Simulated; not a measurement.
# Tb2B2Pd6, PBE: a self-consistent calculation at fixed positions

Program: an electronic-structure code (development build), plane waves with its own PAW datasets. The cell matches entry 1511299 of the Crystallography Open Database, at 0.993 times its volume per atom.

## Input

Lengths are in Å, energies in eV and positions fractional. Keys for the starting density, mixing and convergence are left out.

```yaml
crystal:
  lattice:
    - [4.12757924, 0.0, 4.12757924]
    - [0.0, 4.12757924, 0.0]
    - [4.12757924, 0.0, -4.12757924]
  atoms:
    - { symbol: Tb, position: [0.0, 0.0, 0.0] }
    - { symbol: Tb, position: [0.5, 0.0, 0.5] }
    - { symbol: B, position: [0.0, 0.5, 0.5] }
    - { symbol: B, position: [0.5, 0.5, 0.0] }
    - { symbol: Pd, position: [0.25, 0.5, 0.75] }
    - { symbol: Pd, position: [0.75, 0.5, 0.25] }
    - { symbol: Pd, position: [0.0, 0.0, 0.5] }
    - { symbol: Pd, position: [0.5, 0.0, 0.0] }
    - { symbol: Pd, position: [0.25, 0.5, 0.25] }
    - { symbol: Pd, position: [0.75, 0.5, 0.75] }
kpoints:
  mp_grid: { grid: [3, 4, 3], shift: [0.5, 0.5, 0.5] }
magnetization:
  spin_polarized: true
scf:
  occupations: { method: fermi_dirac }
hamiltonian:
  pseudopotentials: { kind: paw }
  xc: pbe
basis:
  ecutwfc: 420
```

## Result

- Free energy: -62040.9568 eV per cell, -6204.0957 eV per atom (its zero depends on the PAW datasets)
- Energy extrapolated to zero smearing: -62040.6966 eV per cell
- Valence electrons: 152
- k-points at the start of the run: 6
- Spin: collinear
- Total spin moment of the cell: about 11.9 μB

Electrons near each atom are the smooth valence density's integral over a sphere (radii in Å: Tb 1.40, B 1.15, Pd 1.40). The spheres may overlap, only waves up to 11 Å⁻¹ are summed, and the values aren't ionic charges. The spin moments are the program's own, from other spheres that don't overlap.

| Atom | Electrons | Spin moment, μB |
|---|---|---|
| Tb 1 | 16.91 | 5.79 |
| Tb 2 | 16.91 | 5.79 |
| B 3 | 3.50 | 0.01 |
| B 4 | 3.50 | 0.01 |
| Pd 5 | 17.72 | 0.01 |
| Pd 6 | 17.72 | 0.01 |
| Pd 7 | 17.72 | 0.01 |
| Pd 8 | 17.72 | 0.01 |
| Pd 9 | 17.72 | 0.01 |
| Pd 10 | 17.72 | 0.01 |

Long-wave Fourier components of the smooth valence density, as its integral over the cell times exp(-iG·r), in electrons:

| h k l | d, Å | Re | Im |
|---|---|---|---|
| 0 1 0 | 4.128 | -3.99 | 0.00 |
| 1 0 1 | 4.128 | -3.99 | 0.00 |
| 1 0 -1 | 4.128 | -3.99 | 0.00 |
| 0 0 2 | 2.919 | 2.39 | 0.00 |
| 1 1 1 | 2.919 | 2.40 | 0.00 |
| 1 1 -1 | 2.919 | 2.40 | 0.00 |
| 1 -1 1 | 2.919 | 2.40 | 0.00 |
| 1 -1 -1 | 2.919 | 2.40 | 0.00 |
| 2 0 0 | 2.919 | 2.39 | 0.00 |
| 0 1 2 | 2.383 | 72.8 | 0.00 |
| 0 1 -2 | 2.383 | 72.8 | 0.00 |
| 2 1 0 | 2.383 | 72.8 | 0.00 |
| 2 -1 0 | 2.383 | 72.8 | 0.00 |
| 0 2 0 | 2.064 | 63.3 | 0.00 |

This state isn't known to be the ground state. An open f shell has many self-consistent states, and a run often ends in a higher one.
